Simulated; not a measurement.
# Bi4Th2, PBE: a self-consistent calculation at fixed positions

Program: an electronic-structure code (development build), plane waves with its own PAW datasets. The cell is a crystal's, with a point defect. It was generated, and needn't be a real material.

## Input

Lengths are in Å, energies in eV and positions fractional. Keys for the starting density, mixing and convergence are left out.

```yaml
crystal:
  lattice:
    - [4.406585, -0.086081, 0.04348]
    - [-0.086081, 4.66259, -0.128944]
    - [0.09, -0.266901, 9.742752]
  atoms:
    - { symbol: Bi, position: [0.989812, 0.002471, 0.007846] }
    - { symbol: Bi, position: [0.500012, 0.507029, 0.997949] }
    - { symbol: Th, position: [0.50351, 0.01187, 0.62804] }
    - { symbol: Bi, position: [0.976526, 0.530436, 0.372083] }
    - { symbol: Th, position: [0.500599, 2.6e-05, 0.282883] }
    - { symbol: Bi, position: [0.996083, 0.497665, 0.72292] }
kpoints:
  mp_grid: { grid: [4, 4, 2], shift: [0.5, 0.0, 0.0] }
magnetization:
  spin_polarized: false
scf:
  occupations: { method: fermi_dirac }
  lower_state_search: "off"
hamiltonian:
  pseudopotentials: { kind: paw }
  xc: pbe
basis:
  ecutwfc: 420
```

## Result

- Free energy: -76054.4863 eV per cell, -12675.7477 eV per atom (its zero depends on the PAW datasets)
- Energy extrapolated to zero smearing: -76054.4165 eV per cell
- Valence electrons: 84
- k-points at the start of the run: 16
- Spin: not polarised

Electrons near each atom are the smooth valence density's integral over a sphere (radii in Å: Bi 1.40, Th 1.40). The spheres may overlap, only waves up to 11 Å⁻¹ are summed, and the values aren't ionic charges.

| Atom | Electrons |
|---|---|
| Bi 1 | 12.86 |
| Bi 2 | 12.83 |
| Th 3 | 8.48 |
| Bi 4 | 12.91 |
| Th 5 | 8.53 |
| Bi 6 | 12.94 |

Long-wave Fourier components of the smooth valence density, as the integral over the cell of the density times exp(-iG·r), in electrons:

| h k l | d, Å | Re | Im |
|---|---|---|---|
| 0 0 1 | 9.730 | 6.32 | 0.43 |
| 0 0 2 | 4.865 | 4.47 | 2.35 |
| 0 1 0 | 4.655 | -7.95 | 1.77 |
| 1 0 0 | 4.404 | 8.14 | 2.75 |
| 0 1 -1 | 4.291 | 1.26 | 4.66 |
| 0 1 1 | 4.113 | 5.19 | -5.96 |
| 1 0 1 | 4.039 | -2.52 | 3.26 |
| 1 0 -1 | 3.986 | -4.14 | -4.30 |
| 0 1 -2 | 3.459 | 6.49 | 10.2 |
| 1 0 2 | 3.294 | -5.46 | 7.50 |
| 0 1 2 | 3.276 | 2.26 | -8.93 |
| 1 -1 0 | 3.260 | -8.33 | -2.06 |
| 0 0 3 | 3.244 | 33.3 | -7.81 |
| 1 0 -2 | 3.237 | -3.35 | -6.79 |

This state isn't known to be the ground state.
